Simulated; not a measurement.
# Ge2Zn2P4, LDA with spin-orbit coupling: a self-consistent calculation at fixed positions

Program: an electronic-structure code (development build), plane waves with its own PAW datasets. The cell matches entry 2310649 of the Crystallography Open Database, at 1.036 times its volume per atom.

## Input

Lengths are in Å, energies in eV and positions fractional. Keys for the starting density, mixing and convergence are left out.

```yaml
crystal:
  lattice:
    - [0.0, 5.524483, 0.0]
    - [5.524483, 0.0, 0.0]
    - [2.762242, 2.762242, -5.443539]
  atoms:
    - { symbol: Ge, position: [0.5, 0.5, 0.0] }
    - { symbol: Ge, position: [0.25, 0.75, 0.5] }
    - { symbol: Zn, position: [0.0, 0.0, 0.0] }
    - { symbol: Zn, position: [0.75, 0.25, 0.5] }
    - { symbol: P, position: [0.375, 0.389, 0.75] }
    - { symbol: P, position: [0.611, 0.125, 0.25] }
    - { symbol: P, position: [0.875, 0.861, 0.75] }
    - { symbol: P, position: [0.139, 0.625, 0.25] }
kpoints:
  mp_grid: { grid: [4, 4, 4], shift: [0.0, 0.0, 0.5] }
magnetization:
  noncollinear: true
  spin_orbit: true
scf:
  occupations: { method: cold, width: 0.0107 }
hamiltonian:
  pseudopotentials: { kind: paw_fr }
  xc: lda
basis:
  ecutwfc: 420
```

## Result

- Free energy: -17829.5116 eV per cell, -2228.6890 eV per atom (its zero depends on the PAW datasets)
- Energy extrapolated to zero smearing: -17829.5116 eV per cell
- Valence electrons: 72
- k-points at the start of the run: 11
- Spin: spinor wavefunctions, with every site's spin moment under 0.01 μB

Electrons near each atom are the smooth valence density's integral over a sphere (radii in Å: Ge 1.40, Zn 1.40, P 1.39). The spheres may overlap, only waves up to 11 Å⁻¹ are summed, and the values aren't ionic charges.

| Atom | Electrons |
|---|---|
| Ge 1 | 13.23 |
| Ge 2 | 13.23 |
| Zn 3 | 11.43 |
| Zn 4 | 11.43 |
| P 5 | 4.57 |
| P 6 | 4.57 |
| P 7 | 4.57 |
| P 8 | 4.57 |

Long-wave Fourier components of the smooth valence density, as its integral over the cell times exp(-iG·r), in electrons:

| h k l | d, Å | Re | Im |
|---|---|---|---|
| 0 1 0 | 4.926 | -1.95 | 1.95 |
| 0 1 1 | 4.926 | -1.95 | -1.95 |
| 1 0 0 | 4.926 | -1.95 | -1.95 |
| 1 0 1 | 4.926 | -1.95 | 1.95 |
| 1 -1 1 | 3.174 | 37.3 | 8.00 |
| 1 -1 -1 | 3.174 | 37.3 | -8.00 |
| 1 1 0 | 3.174 | 37.3 | 8.00 |
| 1 1 2 | 3.174 | 37.3 | -8.00 |
| 0 1 2 | 3.033 | -0.94 | 0.94 |
| 0 1 -1 | 3.033 | -0.94 | -0.94 |
| 1 0 2 | 3.033 | -0.94 | -0.94 |
| 1 0 -1 | 3.033 | -0.94 | 0.94 |
| 0 2 1 | 2.762 | 28.7 | 0.00 |
| 2 0 1 | 2.762 | 28.7 | 0.00 |

This state isn't known to be the ground state.
